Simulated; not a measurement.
# F6KTl2Mo, PBE: a self-consistent calculation at fixed positions

Program: an electronic-structure code (development build), plane waves with its own PAW datasets. The cell is a slab in vacuum. It was generated, and needn't be a real material.

## Input

Lengths are in Å, energies in eV and positions fractional. Keys for the starting density, mixing and convergence are left out.

```yaml
crystal:
  lattice:
    - [6.346685, 0.0, 0.0]
    - [3.069188, 5.568516, 0.0]
    - [0.0, 0.0, 21.17652731]
  atoms:
    - { symbol: F, position: [0.341809, 0.890928, 0.45584174] }
    - { symbol: F, position: [0.533988, 0.519962, 0.58955722] }
    - { symbol: F, position: [0.102314, 0.507828, 0.59861219] }
    - { symbol: F, position: [0.905963, 0.884814, 0.45259108] }
    - { symbol: F, position: [0.890032, 0.315923, 0.45512523] }
    - { symbol: F, position: [0.524018, 0.067043, 0.59362096] }
    - { symbol: K, position: [0.707156, 0.682259, 0.53285071] }
    - { symbol: Tl, position: [0.385129, 0.340532, 0.47021819] }
    - { symbol: Tl, position: [0.058692, 0.028242, 0.5885494] }
    - { symbol: Mo, position: [0.038649, 0.031766, 0.40138781] }
kpoints:
  mp_grid: { grid: [3, 3, 1], shift: [0.0, 0.0, 0.0] }
magnetization:
  spin_polarized: false
scf:
  occupations: { method: fermi_dirac }
  lower_state_search: "off"
hamiltonian:
  pseudopotentials: { kind: paw }
  xc: pbe
efield:
  axis: 3
  dipole_correction: true
basis:
  ecutwfc: 420
```

## Result

- Free energy: -34227.5361 eV per cell, -3422.7536 eV per atom (its zero depends on the PAW datasets)
- Energy extrapolated to zero smearing: -34227.2508 eV per cell
- Valence electrons: 91
- k-points at the start of the run: 5
- Spin: not polarised

Electrons near each atom are the smooth valence density's integral over a sphere (radii in Å: F 0.96, K 1.40, Tl 1.40, Mo 1.40). The spheres may overlap, only waves up to 11 Å⁻¹ are summed, and the values aren't ionic charges.

| Atom | Electrons |
|---|---|
| F 1 | 6.65 |
| F 2 | 6.58 |
| F 3 | 6.52 |
| F 4 | 6.71 |
| F 5 | 6.68 |
| F 6 | 6.54 |
| K 7 | 7.99 |
| Tl 8 | 11.05 |
| Tl 9 | 11.03 |
| Mo 10 | 12.77 |

Long-wave Fourier components of the smooth valence density, as its integral over the cell times exp(-iG·r), in electrons:

| h k l | d, Å | Re | Im |
|---|---|---|---|
| 0 0 1 | 21.177 | -80.7 | 4.17 |
| 0 0 2 | 10.588 | 53.9 | -5.76 |
| 0 0 3 | 7.059 | -20.5 | 2.96 |
| 0 1 0 | 5.569 | 12.7 | -5.21 |
| 1 0 0 | 5.558 | 9.90 | -5.46 |
| 1 1 0 | 5.470 | 11.4 | -5.44 |
| 0 1 1 | 5.385 | -11.8 | -2.58 |
| 0 1 -1 | 5.385 | -8.51 | 11.1 |
| 1 0 1 | 5.376 | -7.89 | -2.25 |
| 1 0 -1 | 5.376 | -6.81 | 10.5 |
| 1 1 1 | 5.296 | -11.2 | -1.40 |
| 1 1 -1 | 5.296 | -6.82 | 10.7 |
| 0 0 4 | 5.294 | -8.48 | 4.30 |
| 0 1 2 | 4.928 | 6.76 | 9.14 |

This state isn't known to be the ground state.
